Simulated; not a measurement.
# Rb2I6Pt, PBE: a self-consistent calculation at fixed positions

Program: an electronic-structure code (development build), plane waves with its own PAW datasets. The cell is strained, with displaced atoms. It was generated, and needn't be a real material.

## Input

Lengths are in Å, energies in eV and positions fractional. Keys for the starting density, mixing and convergence are left out.

```yaml
crystal:
  lattice:
    - [0.002233, 5.552298, 5.550698]
    - [5.544386, 0.001455, 5.551476]
    - [5.546312, 5.555001, -0.00047]
  atoms:
    - { symbol: Rb, position: [0.222017, 0.31109, 0.234927] }
    - { symbol: Rb, position: [0.747208, 0.757883, 0.712084] }
    - { symbol: I, position: [0.192887, 0.241375, 0.799183] }
    - { symbol: I, position: [0.741362, 0.723487, 0.296819] }
    - { symbol: I, position: [0.766901, 0.246731, 0.241579] }
    - { symbol: I, position: [0.30715, 0.720162, 0.812521] }
    - { symbol: I, position: [0.199393, 0.740984, 0.268567] }
    - { symbol: I, position: [0.773388, 0.228215, 0.77362] }
    - { symbol: Pt, position: [0.993678, 0.027469, 0.001154] }
kpoints:
  mp_grid: { grid: [3, 3, 3], shift: [0.0, 0.5, 0.5] }
magnetization:
  spin_polarized: false
scf:
  occupations: { method: gaussian, width: 0.022 }
  lower_state_search: "off"
hamiltonian:
  pseudopotentials: { kind: paw }
  xc: pbe
basis:
  ecutwfc: 420
```

## Result

- Free energy: -64139.5594 eV per cell, -7126.6177 eV per atom (its zero depends on the PAW datasets)
- Energy extrapolated to zero smearing: -64139.5594 eV per cell
- Valence electrons: 138
- k-points at the start of the run: 14
- Spin: not polarised

Electrons near each atom are the smooth valence density's integral over a sphere (radii in Å: Rb 1.40, I 1.40, Pt 1.40). The spheres may overlap, only waves up to 11 Å⁻¹ are summed, and the values aren't ionic charges.

| Atom | Electrons |
|---|---|
| Rb 1 | 7.47 |
| Rb 2 | 7.48 |
| I 3 | 15.35 |
| I 4 | 15.08 |
| I 5 | 15.14 |
| I 6 | 15.11 |
| I 7 | 15.14 |
| I 8 | 15.18 |
| Pt 9 | 17.30 |

Long-wave Fourier components of the smooth valence density, as the integral over the cell of the density times exp(-iG·r), in electrons:

| h k l | d, Å | Re | Im |
|---|---|---|---|
| 0 0 1 | 6.410 | 22.0 | -1.64 |
| 1 1 1 | 6.409 | 34.4 | -3.99 |
| 0 1 0 | 6.407 | 10.3 | -2.34 |
| 1 0 0 | 6.406 | 24.6 | 3.14 |
| 1 0 1 | 5.553 | 27.2 | -15.0 |
| 1 1 0 | 5.551 | 30.4 | -7.90 |
| 0 1 1 | 5.544 | 30.0 | -6.67 |
| 0 1 -1 | 3.926 | -1.00 | -15.5 |
| 2 1 1 | 3.925 | -2.01 | -19.4 |
| 1 1 2 | 3.925 | 3.52 | 5.25 |
| 1 2 1 | 3.923 | -1.60 | -0.75 |
| 1 0 -1 | 3.923 | 1.51 | -5.28 |
| 1 -1 0 | 3.922 | 0.34 | 16.6 |
| 1 0 2 | 3.349 | 14.0 | -3.70 |

This state isn't known to be the ground state.
